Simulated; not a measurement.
# As2Zn2O6, r2SCAN: a self-consistent calculation at fixed positions

Program: an electronic-structure code (development build), plane waves with its own PAW datasets. The cell is a known structure type with other elements put in, then strained and with its atoms displaced. It was generated, and needn't be a real material.

## Input

Lengths are in Å, energies in eV and positions fractional. Keys for the starting density, mixing and convergence are left out.

```yaml
crystal:
  lattice:
    - [2.281071, 4.116397, -0.03138]
    - [-2.369783, 4.167615, -0.047808]
    - [0.045755, -2.806378, 4.627802]
  atoms:
    - { symbol: As, position: [0.344843, 0.353829, 0.025471] }
    - { symbol: As, position: [0.670238, 0.633019, 0.98904] }
    - { symbol: Zn, position: [0.126955, 0.158156, 0.400378] }
    - { symbol: Zn, position: [0.862997, 0.869663, 0.590323] }
    - { symbol: O, position: [0.304812, 0.533562, 0.774362] }
    - { symbol: O, position: [0.954094, 0.270107, 0.771156] }
    - { symbol: O, position: [0.528802, 0.945905, 0.790109] }
    - { symbol: O, position: [0.68445, 0.433348, 0.191082] }
    - { symbol: O, position: [0.02028, 0.702663, 0.190114] }
    - { symbol: O, position: [0.468521, 0.079967, 0.21859] }
kpoints:
  mp_grid: { grid: [5, 5, 4], shift: [0.0, 0.0, 0.5] }
magnetization:
  spin_polarized: false
scf:
  occupations: { method: methfessel_paxton, width: 0.0304 }
  lower_state_search: "off"
hamiltonian:
  pseudopotentials: { kind: paw }
  xc: r2scan
basis:
  ecutwfc: 500
```

## Result

- Free energy: -19779.6953 eV per cell, -1977.9695 eV per atom (its zero depends on the PAW datasets)
- Energy extrapolated to zero smearing: -19779.6952 eV per cell
- Valence electrons: 90
- k-points at the start of the run: 50
- Spin: not polarised

Electrons near each atom are the smooth valence density's integral over a sphere (radii in Å: As 1.40, Zn 1.40, O 0.95). The spheres may overlap, only waves up to 11 Å⁻¹ are summed, and the values aren't ionic charges.

| Atom | Electrons |
|---|---|
| As 1 | 17.80 |
| As 2 | 17.50 |
| Zn 3 | 11.70 |
| Zn 4 | 11.80 |
| O 5 | 6.00 |
| O 6 | 5.97 |
| O 7 | 5.93 |
| O 8 | 6.22 |
| O 9 | 6.13 |
| O 10 | 5.96 |

Long-wave Fourier components of the smooth valence density, as its integral over the cell times exp(-iG·r), in electrons:

| h k l | d, Å | Re | Im |
|---|---|---|---|
| 0 0 1 | 4.601 | 15.1 | -0.91 |
| 1 1 -1 | 3.987 | -1.78 | -1.49 |
| 0 1 0 | 3.907 | -5.22 | -3.52 |
| 1 0 0 | 3.854 | -2.86 | 1.55 |
| 0 1 -1 | 3.544 | -16.3 | -0.78 |
| 1 1 0 | 3.521 | -13.4 | 1.67 |
| 1 0 -1 | 3.477 | -17.2 | 0.57 |
| 1 1 -2 | 2.676 | -24.0 | 1.23 |
| 0 1 1 | 2.618 | -26.7 | 1.68 |
| 1 0 1 | 2.613 | -22.6 | 1.16 |
| 1 2 -1 | 2.397 | 19.2 | -1.23 |
| 2 1 -1 | 2.352 | 21.0 | -2.10 |
| 1 -1 0 | 2.325 | 22.0 | -0.33 |
| 0 1 -2 | 2.305 | -14.2 | -0.24 |

This state isn't known to be the ground state.
